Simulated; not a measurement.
# Ca2CuO3, a composed functional: a self-consistent calculation at fixed positions

Program: an electronic-structure code (development build), plane waves with its own PAW datasets. The cell matches entry 2002257 of the Crystallography Open Database, at 1.002 times its volume per atom.

## Input

Lengths are in Å, energies in eV and positions fractional. Keys for the starting density, mixing and convergence are left out.

```yaml
crystal:
  lattice:
    - [-6.12391114, 1.89086201, 1.6306746]
    - [6.12391114, -1.89086201, 1.6306746]
    - [6.12391114, 1.89086201, -1.6306746]
  atoms:
    - { symbol: Ca, position: [0.5, 0.65, 0.15] }
    - { symbol: Ca, position: [0.5, 0.35, 0.85] }
    - { symbol: Cu, position: [0.5, 0.0, 0.5], spin: 1.0 }
    - { symbol: O, position: [0.5, 0.84, 0.34] }
    - { symbol: O, position: [0.5, 0.16, 0.66] }
    - { symbol: O, position: [0.0, 0.0, 0.0] }
kpoints:
  mp_grid: { grid: [7, 6, 5], shift: [0, 0, 0] }
magnetization:
  spin_polarized: true
scf:
  occupations: { method: fermi_dirac }
hamiltonian:
  pseudopotentials: { kind: paw }
  xc: { preset: r2scan0, exx: 0.187 }
basis:
  ecutwfc: 500
```

## Result

- Free energy: -11984.0708 eV per cell, -1997.3451 eV per atom (its zero depends on the PAW datasets)
- Energy extrapolated to zero smearing: -11984.0708 eV per cell
- Valence electrons: 57
- k-points at the start of the run: 106
- Spin: collinear
- Total spin moment of the cell: about 1.0 μB

Electrons near each atom are the smooth valence density's integral over a sphere (radii in Å: Ca 1.40, Cu 1.40, O 0.95). The spheres may overlap, only waves up to 11 Å⁻¹ are summed, and the values aren't ionic charges. The spin moments are the program's own, from other spheres that don't overlap.

| Atom | Electrons | Spin moment, μB |
|---|---|---|
| Ca 1 | 8.58 | 0.00 |
| Ca 2 | 8.58 | 0.00 |
| Cu 3 | 19.27 | 0.71 |
| O 4 | 5.72 | 0.09 |
| O 5 | 5.72 | 0.09 |
| O 6 | 5.80 | 0.12 |

Long-wave Fourier components of the smooth valence density, as its integral over the cell times exp(-iG·r), in electrons:

| h k l | d, Å | Re | Im |
|---|---|---|---|
| 1 -1 -1 | 6.124 | 13.2 | 0.00 |
| 1 -1 0 | 3.613 | -8.25 | 0.00 |
| 0 0 1 | 3.613 | -8.25 | 0.00 |
| 1 0 -1 | 3.151 | 17.6 | 0.00 |
| 0 1 0 | 3.151 | 17.6 | 0.00 |
| 2 -2 -2 | 3.062 | 3.91 | 0.00 |
| 1 -1 -2 | 2.774 | -10.9 | 0.00 |
| 2 -2 -1 | 2.774 | -10.9 | 0.00 |
| 2 -1 -2 | 2.548 | 18.6 | 0.00 |
| 1 -2 -1 | 2.548 | 18.6 | 0.00 |
| 0 1 -1 | 2.470 | -26.4 | 0.00 |
| 1 0 0 | 2.470 | -26.4 | 0.00 |
| 1 0 -2 | 2.291 | -3.12 | 0.00 |
| 1 -2 0 | 2.291 | -3.12 | 0.00 |

This state isn't known to be the ground state.
